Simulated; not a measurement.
# Nb5Sr2O9, PBE: a self-consistent calculation at fixed positions

Program: an electronic-structure code (development build), plane waves with its own PAW datasets. The cell is a slab in vacuum. It was generated, and needn't be a real material.

## Input

Lengths are in Å, energies in eV and positions fractional. Keys for the starting density, mixing and convergence are left out.

```yaml
crystal:
  lattice:
    - [4.190348, 0.0, 0.0]
    - [-0.100844, 12.406441, 0.0]
    - [0.0, 0.0, 16.993656]
  atoms:
    - { symbol: Nb, position: [0.024528, 0.501662, 0.062234] }
    - { symbol: Nb, position: [0.544325, 0.508855, 0.17887] }
    - { symbol: Nb, position: [0.523309, 0.336527, 0.059821] }
    - { symbol: Nb, position: [0.521251, 0.682091, 0.058088] }
    - { symbol: Nb, position: [0.517614, 0.005823, 0.064655] }
    - { symbol: Sr, position: [0.049523, 0.182436, 0.179862] }
    - { symbol: Sr, position: [0.009291, 0.848777, 0.169312] }
    - { symbol: O, position: [0.529919, 0.010474, 0.187643] }
    - { symbol: O, position: [0.028304, 0.00854, 0.061975] }
    - { symbol: O, position: [0.52539, 0.17215, 0.060214] }
    - { symbol: O, position: [0.513001, 0.830244, 0.053361] }
    - { symbol: O, position: [0.542771, 0.344166, 0.181429] }
    - { symbol: O, position: [0.011098, 0.338202, 0.064875] }
    - { symbol: O, position: [0.531601, 0.687403, 0.17853] }
    - { symbol: O, position: [0.027185, 0.666664, 0.056262] }
    - { symbol: O, position: [0.045546, 0.50639, 0.180297] }
kpoints:
  mp_grid: { grid: [4, 2, 1], shift: [0.0, 0.5, 0.0] }
magnetization:
  spin_polarized: false
scf:
  occupations: { method: fermi_dirac }
  lower_state_search: "off"
hamiltonian:
  pseudopotentials: { kind: paw }
  xc: pbe
basis:
  ecutwfc: 420
```

## Result

- Free energy: -34966.3066 eV per cell, -2185.3942 eV per atom (its zero depends on the PAW datasets)
- Energy extrapolated to zero smearing: -34966.1742 eV per cell
- Valence electrons: 139
- k-points at the start of the run: 4
- Spin: not polarised

Electrons near each atom are the smooth valence density's integral over a sphere (radii in Å: Nb 1.40, Sr 1.40, O 0.95). The spheres may overlap, only waves up to 11 Å⁻¹ are summed, and the values aren't ionic charges.

| Atom | Electrons |
|---|---|
| Nb 1 | 11.71 |
| Nb 2 | 11.54 |
| Nb 3 | 11.55 |
| Nb 4 | 11.79 |
| Nb 5 | 11.41 |
| Sr 6 | 7.92 |
| Sr 7 | 7.95 |
| O 8 | 5.54 |
| O 9 | 5.64 |
| O 10 | 5.66 |
| O 11 | 5.74 |
| O 12 | 5.66 |
| O 13 | 5.76 |
| O 14 | 5.61 |
| O 15 | 5.74 |
| O 16 | 5.74 |

Long-wave Fourier components of the smooth valence density, as its integral over the cell times exp(-iG·r), in electrons:

| h k l | d, Å | Re | Im |
|---|---|---|---|
| 0 0 1 | 16.994 | 99.0 | -80.1 |
| 0 1 0 | 12.406 | -14.9 | 0.27 |
| 0 1 1 | 10.020 | -9.89 | 10.7 |
| 0 1 -1 | 10.020 | -8.61 | -8.96 |
| 0 0 2 | 8.497 | 22.4 | -93.7 |
| 0 1 2 | 7.010 | 1.28 | 11.4 |
| 0 1 -2 | 7.010 | 1.40 | -8.32 |
| 0 2 0 | 6.203 | 12.1 | 0.41 |
| 0 2 1 | 5.827 | 6.47 | -9.05 |
| 0 2 -1 | 5.827 | 5.97 | 10.1 |
| 0 0 3 | 5.665 | -17.8 | -52.8 |
| 0 1 3 | 5.153 | 6.28 | 2.97 |
| 0 1 -3 | 5.153 | 5.05 | -0.85 |
| 0 2 2 | 5.010 | -3.37 | -8.42 |

This state isn't known to be the ground state.
